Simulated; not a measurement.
# P2Cu2Hf2, a composed functional: a self-consistent calculation at fixed positions

Program: an electronic-structure code (development build), plane waves with its own PAW datasets. The cell is strained, with displaced atoms. It was generated, and needn't be a real material.

## Input

Lengths are in Å, energies in eV and positions fractional. Keys for the starting density, mixing and convergence are left out.

```yaml
crystal:
  lattice:
    - [5.576629, 3.17858, -0.037483]
    - [-1.894947, 3.241056, 0.057426]
    - [-0.076946, 0.063095, 6.013891]
  atoms:
    - { symbol: P, position: [0.160574, 0.525062, 0.225784] }
    - { symbol: P, position: [0.682346, 0.068718, 0.22037] }
    - { symbol: Cu, position: [0.17222, 0.515498, 0.645468] }
    - { symbol: Cu, position: [0.708024, 0.005821, 0.668539] }
    - { symbol: Hf, position: [0.01917, 0.931282, 0.954707] }
    - { symbol: Hf, position: [0.513544, 0.483196, 0.040993] }
kpoints:
  mp_grid: { grid: [2, 4, 2], shift: [0, 0, 0] }
magnetization:
  spin_polarized: false
scf:
  occupations: { method: fermi_dirac }
hamiltonian:
  pseudopotentials: { kind: paw }
  xc: { preset: r2scan0, exx: 0.219 }
basis:
  ecutwfc: 500
```

## Result

The hybrid ran on the mesh above. Its free energy and density were then corrected to a 3×5×3 mesh, by adding the change that an r2SCAN run showed between the two meshes.

- Free energy: -46233.0346 eV per cell, -7705.5058 eV per atom (its zero depends on the PAW datasets)
- Valence electrons: 100
- k-points at the start of the run: 12
- Spin: not polarised

Electrons near each atom are the smooth valence density's integral over a sphere (radii in Å: P 1.39, Cu 1.40, Hf 1.40). The spheres may overlap, only waves up to 11 Å⁻¹ are summed, and the values aren't ionic charges.

| Atom | Electrons |
|---|---|
| P 1 | 4.70 |
| P 2 | 4.91 |
| Cu 3 | 18.30 |
| Cu 4 | 18.22 |
| Hf 5 | 23.83 |
| Hf 6 | 24.09 |

Long-wave Fourier components of the smooth valence density, as its integral over the cell times exp(-iG·r), in electrons:

| h k l | d, Å | Re | Im |
|---|---|---|---|
| 1 0 0 | 6.418 | 4.13 | 0.90 |
| 0 0 1 | 6.011 | 26.3 | 22.1 |
| 1 0 -1 | 4.413 | -1.85 | -12.7 |
| 1 0 1 | 4.363 | -3.93 | 13.7 |
| 0 1 0 | 3.753 | -1.90 | 6.43 |
| 1 -1 0 | 3.255 | 17.2 | 17.0 |
| 0 1 1 | 3.228 | -3.71 | 15.3 |
| 1 1 0 | 3.225 | 25.4 | 38.7 |
| 2 0 0 | 3.209 | 11.5 | -30.9 |
| 0 1 -1 | 3.140 | 3.97 | -5.83 |
| 0 0 2 | 3.006 | 14.7 | -27.2 |
| 1 -1 -1 | 2.902 | 53.9 | -17.1 |
| 1 1 1 | 2.866 | 15.6 | -15.2 |
| 2 0 -1 | 2.845 | 28.6 | 18.6 |

This state isn't known to be the ground state.
